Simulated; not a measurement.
# Er2IP, PBE: a self-consistent calculation at fixed positions

Program: an electronic-structure code (development build), plane waves with its own PAW datasets. The cell is a known structure type with other elements put in, then strained and with its atoms displaced. It was generated, and needn't be a real material.

## Input

Lengths are in Å, energies in eV and positions fractional. Keys for the starting density, mixing and convergence are left out.

```yaml
crystal:
  lattice:
    - [4.126019, -0.021713, -0.023637]
    - [-2.081813, 3.674151, -0.028039]
    - [-2.109842, 1.152971, 7.36904]
  atoms:
    - { symbol: Er, position: [0.128222, 0.776362, 0.670565] }
    - { symbol: Er, position: [0.74766, 0.258286, 0.280822] }
    - { symbol: I, position: [0.057067, 0.991489, 0.984741] }
    - { symbol: P, position: [0.426359, 0.436009, 0.49291] }
kpoints:
  mp_grid: { grid: [5, 5, 3], shift: [0.0, 0.0, 0.5] }
magnetization:
  spin_polarized: false
scf:
  occupations: { method: fermi_dirac }
  lower_state_search: "off"
hamiltonian:
  pseudopotentials: { kind: paw }
  xc: pbe
basis:
  ecutwfc: 420
```

## Result

- Free energy: -32445.8347 eV per cell, -8111.4587 eV per atom (its zero depends on the PAW datasets)
- Energy extrapolated to zero smearing: -32445.2775 eV per cell
- Valence electrons: 66
- k-points at the start of the run: 38
- Spin: not polarised

Electrons near each atom are the smooth valence density's integral over a sphere (radii in Å: Er 1.40, I 1.40, P 1.39). The spheres may overlap, only waves up to 11 Å⁻¹ are summed, and the values aren't ionic charges.

| Atom | Electrons |
|---|---|
| Er 1 | 20.11 |
| Er 2 | 20.05 |
| I 3 | 15.19 |
| P 4 | 4.71 |

Long-wave Fourier components of the smooth valence density, as its integral over the cell times exp(-iG·r), in electrons:

| h k l | d, Å | Re | Im |
|---|---|---|---|
| 0 0 1 | 7.369 | -2.68 | -0.81 |
| 0 0 2 | 3.684 | -9.64 | -5.08 |
| 0 1 0 | 3.626 | 11.1 | -0.66 |
| 1 -1 -1 | 3.563 | 4.89 | -6.61 |
| 1 0 0 | 3.521 | 19.3 | -0.72 |
| 0 1 1 | 3.454 | -16.9 | 1.45 |
| 1 -1 0 | 3.433 | -12.4 | -18.2 |
| 1 0 -1 | 3.425 | -18.3 | -11.4 |
| 0 1 -1 | 3.084 | 38.6 | -6.77 |
| 1 -1 -2 | 3.022 | 38.1 | -0.40 |
| 1 0 1 | 2.976 | 29.9 | 9.55 |
| 1 0 -2 | 2.810 | 15.4 | -4.87 |
| 1 -1 1 | 2.798 | 23.1 | 8.75 |
| 0 1 2 | 2.791 | 24.1 | 4.82 |

This state isn't known to be the ground state.
